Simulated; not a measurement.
# ZnPtC6N6, PBE: a self-consistent calculation at fixed positions

Program: an electronic-structure code (development build), plane waves with its own PAW datasets. The cell is strained, with displaced atoms. It was generated, and needn't be a real material.

## Input

Lengths are in Å, energies in eV and positions fractional. Keys for the starting density, mixing and convergence are left out.

```yaml
crystal:
  lattice:
    - [-0.0478478, 5.25689018, 5.18754114]
    - [5.20966062, -0.07162956, 5.21132291]
    - [5.06686301, 5.13787434, 0.07116805]
  atoms:
    - { symbol: Zn, position: [0.49752986, 0.49260535, 0.50313954] }
    - { symbol: Pt, position: [0.00546587, 0.00053435, 0.99422262] }
    - { symbol: C, position: [0.19471576, 0.19823962, 0.79632457] }
    - { symbol: C, position: [0.80624788, 0.80567572, 0.19735437] }
    - { symbol: C, position: [0.81279688, 0.19426936, 0.19367674] }
    - { symbol: C, position: [0.20195454, 0.80645593, 0.79969792] }
    - { symbol: C, position: [0.19098029, 0.81800977, 0.1842494] }
    - { symbol: C, position: [0.82302572, 0.19840227, 0.80382887] }
    - { symbol: "N", position: [0.28201139, 0.30061542, 0.70903409] }
    - { symbol: "N", position: [0.69032684, 0.70437786, 0.3046341] }
    - { symbol: "N", position: [0.69368521, 0.30047234, 0.29595428] }
    - { symbol: "N", position: [0.31112937, 0.70107856, 0.70698019] }
    - { symbol: "N", position: [0.29660003, 0.70436447, 0.30843949] }
    - { symbol: "N", position: [0.69901288, 0.29969324, 0.70243784] }
kpoints:
  mp_grid: { grid: [3, 3, 3], shift: [0.5, 0.0, 0.5] }
magnetization:
  spin_polarized: false
scf:
  occupations: { method: fermi_dirac }
  lower_state_search: "off"
hamiltonian:
  pseudopotentials: { kind: paw }
  xc: pbe
basis:
  ecutwfc: 420
```

## Result

- Free energy: -19642.5832 eV per cell, -1403.0417 eV per atom (its zero depends on the PAW datasets)
- Energy extrapolated to zero smearing: -19642.5832 eV per cell
- Valence electrons: 84
- k-points at the start of the run: 14
- Spin: not polarised

Electrons near each atom are the smooth valence density's integral over a sphere (radii in Å: Zn 1.40, Pt 1.40, C 1.06, N 1.02). The spheres may overlap, only waves up to 11 Å⁻¹ are summed, and the values aren't ionic charges.

| Atom | Electrons |
|---|---|
| Zn 1 | 11.63 |
| Pt 2 | 17.91 |
| C 3 | 5.47 |
| C 4 | 4.81 |
| C 5 | 4.98 |
| C 6 | 5.25 |
| C 7 | 4.56 |
| C 8 | 4.63 |
| N 9 | 5.83 |
| N 10 | 5.42 |
| N 11 | 5.54 |
| N 12 | 5.69 |
| N 13 | 5.22 |
| N 14 | 5.26 |

Long-wave Fourier components of the smooth valence density, as its integral over the cell times exp(-iG·r), in electrons:

| h k l | d, Å | Re | Im |
|---|---|---|---|
| 0 1 0 | 6.079 | 3.76 | -0.59 |
| 1 0 0 | 6.041 | 3.59 | -1.16 |
| 1 1 1 | 5.969 | 4.65 | -0.56 |
| 0 0 1 | 5.860 | 3.37 | 1.21 |
| 1 0 1 | 5.230 | 44.2 | 0.28 |
| 1 1 0 | 5.163 | 43.3 | -1.46 |
| 0 1 1 | 5.159 | 43.3 | -0.21 |
| 1 -1 0 | 3.742 | 14.8 | 0.23 |
| 2 1 1 | 3.692 | 14.6 | -0.93 |
| 1 2 1 | 3.684 | 13.4 | 0.13 |
| 0 1 -1 | 3.657 | 14.1 | 0.19 |
| 1 0 -1 | 3.616 | 13.6 | -1.03 |
| 1 1 2 | 3.607 | 14.0 | 1.42 |
| 2 0 1 | 3.182 | 2.41 | -0.65 |

This state isn't known to be the ground state.
